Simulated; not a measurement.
# AlTi, PBE: a self-consistent calculation at fixed positions

Program: an electronic-structure code (development build), plane waves with its own PAW datasets. The cell is a known structure type with other elements put in, then strained and with its atoms displaced. It was generated, and needn't be a real material.

## Input

Lengths are in Å, energies in eV and positions fractional. Keys for the starting density, mixing and convergence are left out.

```yaml
crystal:
  lattice:
    - [3.117008, 0.006923, -0.006851]
    - [0.006923, 3.14119, -0.022809]
    - [-0.006851, -0.022809, 3.132386]
  atoms:
    - { symbol: Al, position: [0.001186, 0.960398, 0.039374] }
    - { symbol: Ti, position: [0.511303, 0.518677, 0.447903] }
kpoints:
  mp_grid: { grid: [6, 6, 6], shift: [0.0, 0.5, 0.0] }
magnetization:
  spin_polarized: false
scf:
  occupations: { method: fermi_dirac, width: 0.1412 }
  lower_state_search: "off"
hamiltonian:
  pseudopotentials: { kind: paw }
  xc: pbe
basis:
  ecutwfc: 420
```

## Result

- Free energy: -3037.3033 eV per cell, -1518.6517 eV per atom (its zero depends on the PAW datasets)
- Energy extrapolated to zero smearing: -3037.2358 eV per cell
- Valence electrons: 15
- k-points at the start of the run: 108
- Spin: not polarised

Electrons near each atom are the smooth valence density's integral over a sphere (radii in Å: Al 1.40, Ti 1.40). The spheres may overlap, only waves up to 11 Å⁻¹ are summed, and the values aren't ionic charges.

| Atom | Electrons |
|---|---|
| Al 1 | 2.45 |
| Ti 2 | 11.11 |

Long-wave Fourier components of the smooth valence density, as its integral over the cell times exp(-iG·r), in electrons:

| h k l | d, Å | Re | Im |
|---|---|---|---|
| 0 1 0 | 3.141 | -6.92 | 1.10 |
| 0 0 1 | 3.132 | -6.55 | -2.67 |
| 1 0 0 | 3.117 | -6.91 | 0.54 |
| 0 1 -1 | 2.234 | 4.89 | -2.34 |
| 1 1 0 | 2.217 | 5.28 | -1.01 |
| 1 0 -1 | 2.214 | 4.94 | -2.09 |
| 1 -1 0 | 2.208 | 5.33 | 0.25 |
| 1 0 1 | 2.205 | 5.16 | 1.36 |
| 0 1 1 | 2.202 | 5.22 | 1.12 |
| 1 1 -1 | 1.821 | -3.89 | 1.98 |
| 1 -1 1 | 1.810 | -4.10 | -1.42 |
| 1 1 1 | 1.798 | -4.32 | -0.57 |
| 1 -1 -1 | 1.798 | -4.20 | 1.15 |
| 0 2 0 | 1.571 | 3.23 | -0.85 |

This state isn't known to be the ground state.
